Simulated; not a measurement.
# S4Sb4I4, a composed functional: a self-consistent calculation at fixed positions

Program: an electronic-structure code (development build), plane waves with its own PAW datasets. The cell is a slab in vacuum. It was generated, and needn't be a real material.

## Input

Lengths are in Å, energies in eV and positions fractional. Keys for the starting density, mixing and convergence are left out.

```yaml
crystal:
  lattice:
    - [4.07009, 0.0, 0.0]
    - [-0.041899, 8.458615, 0.0]
    - [0.0, 0.0, 20.256674]
  atoms:
    - { symbol: S, position: [0.195703, 0.823194, 0.143061] }
    - { symbol: S, position: [0.784573, 0.139207, 0.091325] }
    - { symbol: S, position: [0.236315, 0.355549, 0.350663] }
    - { symbol: S, position: [0.793719, 0.672329, 0.391269] }
    - { symbol: Sb, position: [0.239395, 0.116084, 0.179227] }
    - { symbol: Sb, position: [0.708301, 0.879136, 0.062725] }
    - { symbol: Sb, position: [0.231091, 0.623912, 0.307289] }
    - { symbol: Sb, position: [0.772799, 0.39664, 0.430766] }
    - { symbol: I, position: [0.275222, 0.510069, 0.037186] }
    - { symbol: I, position: [0.734313, 0.464992, 0.211011] }
    - { symbol: I, position: [0.269567, 0.976128, 0.453476] }
    - { symbol: I, position: [0.743687, 0.997242, 0.296113] }
kpoints:
  mp_grid: { grid: [5, 2, 1], shift: [0.5, 0.5, 0.0] }
magnetization:
  spin_polarized: false
scf:
  occupations: { method: fermi_dirac }
  lower_state_search: "off"
hamiltonian:
  pseudopotentials: { kind: paw }
  xc: { exchange: b88, correlation: none }
basis:
  ecutwfc: 420
```

## Result

- Free energy: -59102.0885 eV per cell, -4925.1740 eV per atom (its zero depends on the PAW datasets)
- Energy extrapolated to zero smearing: -59102.0206 eV per cell
- Valence electrons: 152
- k-points at the start of the run: 5
- Spin: not polarised

Electrons near each atom are the smooth valence density's integral over a sphere (radii in Å: S 1.32, Sb 1.40, I 1.40). The spheres may overlap, only waves up to 11 Å⁻¹ are summed, and the values aren't ionic charges.

| Atom | Electrons |
|---|---|
| S 1 | 5.24 |
| S 2 | 5.40 |
| S 3 | 5.33 |
| S 4 | 5.32 |
| Sb 5 | 12.88 |
| Sb 6 | 13.02 |
| Sb 7 | 12.99 |
| Sb 8 | 12.95 |
| I 9 | 15.00 |
| I 10 | 15.07 |
| I 11 | 14.99 |
| I 12 | 15.02 |

Long-wave Fourier components of the smooth valence density, as its integral over the cell times exp(-iG·r), in electrons:

| h k l | d, Å | Re | Im |
|---|---|---|---|
| 0 0 1 | 20.257 | 1.49 | -96.2 |
| 0 0 2 | 10.128 | 0.28 | 2.27 |
| 0 1 0 | 8.459 | -0.28 | 3.06 |
| 0 1 1 | 7.805 | -3.88 | 5.07 |
| 0 1 -1 | 7.805 | -3.57 | 4.75 |
| 0 0 3 | 6.752 | 5.46 | -29.2 |
| 0 1 2 | 6.492 | -1.12 | -3.71 |
| 0 1 -2 | 6.492 | 4.00 | 13.1 |
| 0 1 3 | 5.277 | -12.8 | 12.7 |
| 0 1 -3 | 5.277 | -20.0 | 21.7 |
| 0 0 4 | 5.064 | 9.29 | -2.11 |
| 0 1 4 | 4.345 | 18.2 | 0.10 |
| 0 1 -4 | 4.345 | -28.9 | 2.99 |
| 0 2 0 | 4.229 | 47.9 | 7.36 |

This state isn't known to be the ground state.
